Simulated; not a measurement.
# Se4CdSi2, r2SCAN: a self-consistent calculation at fixed positions

Program: an electronic-structure code (development build), plane waves with its own PAW datasets. The cell is a known structure type with other elements put in, at an estimated volume. It was generated, and needn't be a real material.

## Input

Lengths are in Å, energies in eV and positions fractional. Keys for the starting density, mixing and convergence are left out.

```yaml
crystal:
  lattice:
    - [0.0, 5.840658, 0.0]
    - [5.840658, 0.0, 0.0]
    - [2.920329, 2.920329, -5.41657]
  atoms:
    - { symbol: Se, position: [0.37, 0.38, 0.74] }
    - { symbol: Se, position: [0.62, 0.11, 0.26] }
    - { symbol: Se, position: [0.89, 0.88, 0.74] }
    - { symbol: Se, position: [0.12, 0.63, 0.26] }
    - { symbol: Cd, position: [0.5, 0.5, 0.0] }
    - { symbol: Si, position: [0.75, 0.25, 0.5] }
    - { symbol: Si, position: [0.0, 0.0, 0.0] }
kpoints:
  mp_grid: { grid: [4, 4, 4], shift: [0.0, 0.0, 0.5] }
magnetization:
  spin_polarized: false
scf:
  occupations: { method: fermi_dirac, width: 0.0983 }
  lower_state_search: "off"
hamiltonian:
  pseudopotentials: { kind: paw }
  xc: r2scan
basis:
  ecutwfc: 500
```

## Result

- Free energy: -31459.5494 eV per cell, -4494.2213 eV per atom (its zero depends on the PAW datasets)
- Energy extrapolated to zero smearing: -31459.4669 eV per cell
- Valence electrons: 92
- k-points at the start of the run: 12
- Spin: not polarised

Electrons near each atom are the smooth valence density's integral over a sphere (radii in Å: Se 1.40, Cd 1.40, Si 1.40). The spheres may overlap, only waves up to 11 Å⁻¹ are summed, and the values aren't ionic charges.

| Atom | Electrons |
|---|---|
| Se 1 | 15.07 |
| Se 2 | 15.07 |
| Se 3 | 15.07 |
| Se 4 | 15.07 |
| Cd 5 | 18.91 |
| Si 6 | 3.13 |
| Si 7 | 3.15 |

Long-wave Fourier components of the smooth valence density, as its integral over the cell times exp(-iG·r), in electrons:

| h k l | d, Å | Re | Im |
|---|---|---|---|
| 0 0 1 | 5.417 | 13.8 | 0.00 |
| 0 1 0 | 5.141 | -13.5 | -1.12 |
| 0 1 1 | 5.141 | -13.5 | 1.12 |
| 1 0 0 | 5.141 | -13.5 | 1.12 |
| 1 0 1 | 5.141 | -13.5 | -1.12 |
| 1 1 1 | 4.130 | 15.8 | 0.00 |
| 1 -1 0 | 4.130 | 15.8 | 0.00 |
| 1 1 0 | 3.284 | 16.7 | 45.9 |
| 1 1 2 | 3.284 | 16.7 | -45.9 |
| 1 -1 1 | 3.284 | 16.7 | 45.9 |
| 1 -1 -1 | 3.284 | 16.7 | -45.9 |
| 0 1 2 | 3.071 | -13.7 | -1.77 |
| 0 1 -1 | 3.071 | -13.7 | 1.77 |
| 1 0 2 | 3.071 | -13.7 | 1.77 |

This state isn't known to be the ground state.
